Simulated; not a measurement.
# BrIrAl4Si2, PBE: a self-consistent calculation at fixed positions

Program: an electronic-structure code (development build), plane waves with its own PAW datasets. The cell is a known structure type with other elements put in, at an estimated volume. It was generated, and needn't be a real material.

## Input

Lengths are in Å, energies in eV and positions fractional. Keys for the starting density, mixing and convergence are left out.

```yaml
crystal:
  lattice:
    - [4.199801, 0.0, 0.0]
    - [0.0, 4.199801, 0.0]
    - [0.0, 0.0, 8.280437]
  atoms:
    - { symbol: Br, position: [0.0, 0.0, 0.5] }
    - { symbol: Ir, position: [0.0, 0.0, 0.0] }
    - { symbol: Al, position: [0.0, 0.5, 0.167] }
    - { symbol: Al, position: [0.5, 0.0, 0.167] }
    - { symbol: Al, position: [0.0, 0.5, 0.833] }
    - { symbol: Al, position: [0.5, 0.0, 0.833] }
    - { symbol: Si, position: [0.5, 0.5, 0.3578] }
    - { symbol: Si, position: [0.5, 0.5, 0.6422] }
kpoints:
  mp_grid: { grid: [4, 4, 2], shift: [0.5, 0.5, 0.5] }
magnetization:
  spin_polarized: false
scf:
  occupations: { method: fermi_dirac }
  lower_state_search: "off"
hamiltonian:
  pseudopotentials: { kind: paw }
  xc: pbe
basis:
  ecutwfc: 420
```

## Result

- Free energy: -18141.6398 eV per cell, -2267.7050 eV per atom (its zero depends on the PAW datasets)
- Energy extrapolated to zero smearing: -18141.5893 eV per cell
- Valence electrons: 44
- k-points at the start of the run: 3
- Spin: not polarised

Electrons near each atom are the smooth valence density's integral over a sphere (radii in Å: Br 1.40, Ir 1.40, Al 1.40, Si 1.40). The spheres may overlap, only waves up to 11 Å⁻¹ are summed, and the values aren't ionic charges.

| Atom | Electrons |
|---|---|
| Br 1 | 6.00 |
| Ir 2 | 16.39 |
| Al 3 | 2.26 |
| Al 4 | 2.26 |
| Al 5 | 2.26 |
| Al 6 | 2.26 |
| Si 7 | 3.30 |
| Si 8 | 3.30 |

Long-wave Fourier components of the smooth valence density, as its integral over the cell times exp(-iG·r), in electrons:

| h k l | d, Å | Re | Im |
|---|---|---|---|
| 0 0 1 | 8.280 | 10.1 | 0.00 |
| 0 1 0 | 4.200 | 13.2 | 0.00 |
| 1 0 0 | 4.200 | 13.2 | 0.00 |
| 0 0 2 | 4.140 | 13.7 | 0.00 |
| 0 1 1 | 3.746 | 10.2 | 0.00 |
| 0 1 -1 | 3.746 | 10.2 | 0.00 |
| 1 0 1 | 3.746 | 10.2 | 0.00 |
| 1 0 -1 | 3.746 | 10.2 | 0.00 |
| 1 1 0 | 2.970 | 12.9 | 0.00 |
| 1 -1 0 | 2.970 | 12.9 | 0.00 |
| 0 1 2 | 2.948 | 13.1 | 0.00 |
| 0 1 -2 | 2.948 | 13.1 | 0.00 |
| 1 0 2 | 2.948 | 13.1 | 0.00 |
| 1 0 -2 | 2.948 | 13.1 | 0.00 |

This state isn't known to be the ground state.
